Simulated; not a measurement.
# S2Sc, PBE: a self-consistent calculation at fixed positions

Program: an electronic-structure code (development build), plane waves with its own PAW datasets. The cell is a known structure type with other elements put in, then strained and with its atoms displaced. It was generated, and needn't be a real material.

## Input

Lengths are in Å, energies in eV and positions fractional. Keys for the starting density, mixing and convergence are left out.

```yaml
crystal:
  lattice:
    - [3.417411, 0.031219, 0.029395]
    - [1.681334, -2.988295, 0.094317]
    - [-0.131489, 0.406214, -15.357915]
  atoms:
    - { symbol: S, position: [0.251317, 0.470188, 0.393718] }
    - { symbol: S, position: [0.259912, 0.448911, 0.611517] }
    - { symbol: Sc, position: [0.903426, 0.177551, 0.492559] }
kpoints:
  mp_grid: { grid: [6, 6, 2], shift: [0.0, 0.5, 0.5] }
magnetization:
  spin_polarized: false
scf:
  occupations: { method: fermi_dirac }
  lower_state_search: "off"
hamiltonian:
  pseudopotentials: { kind: paw }
  xc: pbe
basis:
  ecutwfc: 420
```

## Result

- Free energy: -3942.9000 eV per cell, -1314.3000 eV per atom (its zero depends on the PAW datasets)
- Energy extrapolated to zero smearing: -3942.8380 eV per cell
- Valence electrons: 23
- k-points at the start of the run: 36
- Spin: not polarised

Electrons near each atom are the smooth valence density's integral over a sphere (radii in Å: S 1.32, Sc 1.40). The spheres may overlap, only waves up to 11 Å⁻¹ are summed, and the values aren't ionic charges.

| Atom | Electrons |
|---|---|
| S 1 | 5.31 |
| S 2 | 5.10 |
| Sc 3 | 9.71 |

Long-wave Fourier components of the smooth valence density, as its integral over the cell times exp(-iG·r), in electrons:

| h k l | d, Å | Re | Im |
|---|---|---|---|
| 0 0 1 | 15.340 | -19.6 | -0.36 |
| 0 0 2 | 7.670 | 11.9 | 0.88 |
| 0 0 3 | 5.113 | -4.42 | -1.49 |
| 0 0 4 | 3.835 | 0.77 | 1.90 |
| 0 0 5 | 3.068 | -0.98 | -1.95 |
| 0 1 0 | 3.000 | -2.33 | -7.06 |
| 1 0 0 | 2.994 | 5.01 | -1.64 |
| 0 1 -1 | 2.974 | 1.21 | 6.84 |
| 1 1 0 | 2.945 | 4.33 | 1.94 |
| 1 0 1 | 2.944 | -4.78 | 0.11 |
| 1 0 -1 | 2.932 | -5.17 | 0.75 |
| 0 1 1 | 2.916 | 1.05 | 6.45 |
| 1 1 -1 | 2.915 | -4.39 | -0.43 |
| 1 1 1 | 2.870 | -4.63 | -1.12 |

This state isn't known to be the ground state.
